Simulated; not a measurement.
# Sc3RuH4, a composed functional: a self-consistent calculation at fixed positions

Program: an electronic-structure code (development build), plane waves with its own PAW datasets. The cell is a known structure type with other elements put in, then strained and with its atoms displaced. It was generated, and needn't be a real material.

## Input

Lengths are in Å, energies in eV and positions fractional. Keys for the starting density, mixing and convergence are left out.

```yaml
crystal:
  lattice:
    - [-0.006252, 4.497051, -0.073265]
    - [3.320926, -0.004611, 0.008725]
    - [1.641019, 2.347283, -6.145865]
  atoms:
    - { symbol: Sc, position: [0.48687, 0.001789, 0.0084] }
    - { symbol: Sc, position: [0.181774, 0.196579, 0.618482] }
    - { symbol: Sc, position: [0.7852, 0.805801, 0.375586] }
    - { symbol: Ru, position: [0.987507, 0.508725, 0.010123] }
    - { symbol: H, position: [0.52713, 0.339773, 0.27845] }
    - { symbol: H, position: [0.221908, 0.384604, 0.262145] }
    - { symbol: H, position: [0.469248, 0.631651, 0.736834] }
    - { symbol: H, position: [0.798683, 0.63643, 0.731833] }
kpoints:
  mp_grid: { grid: [4, 6, 3], shift: [0.0, 0.0, 0.5] }
magnetization:
  spin_polarized: false
scf:
  occupations: { method: fermi_dirac, width: 0.0402 }
  lower_state_search: "off"
hamiltonian:
  pseudopotentials: { kind: paw }
  xc: { exchange: pbe, correlation: pbe }
basis:
  ecutwfc: 420
```

## Result

- Free energy: -12350.7457 eV per cell, -1543.8432 eV per atom (its zero depends on the PAW datasets)
- Energy extrapolated to zero smearing: -12350.7327 eV per cell
- Valence electrons: 53
- k-points at the start of the run: 38
- Spin: not polarised

Electrons near each atom are the smooth valence density's integral over a sphere (radii in Å: Sc 1.40, Ru 1.40, H 0.66). The spheres may overlap, only waves up to 11 Å⁻¹ are summed, and the values aren't ionic charges.

| Atom | Electrons |
|---|---|
| Sc 1 | 9.63 |
| Sc 2 | 9.58 |
| Sc 3 | 9.65 |
| Ru 4 | 15.17 |
| H 5 | 0.63 |
| H 6 | 0.60 |
| H 7 | 0.60 |
| H 8 | 0.60 |

Long-wave Fourier components of the smooth valence density, as its integral over the cell times exp(-iG·r), in electrons:

| h k l | d, Å | Re | Im |
|---|---|---|---|
| 0 0 1 | 6.111 | 9.43 | -1.64 |
| 1 0 1 | 4.264 | 10.1 | 0.84 |
| 1 0 0 | 4.175 | 8.19 | 0.79 |
| 0 1 0 | 3.209 | -0.85 | 0.48 |
| 0 1 1 | 3.200 | 0.09 | 0.83 |
| 1 0 2 | 3.069 | -7.28 | -2.14 |
| 0 0 2 | 3.055 | 14.2 | -1.85 |
| 1 0 -1 | 2.971 | -6.52 | -0.53 |
| 1 -1 0 | 2.674 | -1.77 | -0.49 |
| 1 1 1 | 2.668 | -1.66 | 1.48 |
| 0 1 -1 | 2.581 | -10.7 | 0.48 |
| 0 1 2 | 2.567 | -10.9 | 0.53 |
| 1 -1 1 | 2.472 | -20.5 | -1.54 |
| 1 1 2 | 2.459 | -19.8 | 0.01 |

This state isn't known to be the ground state.
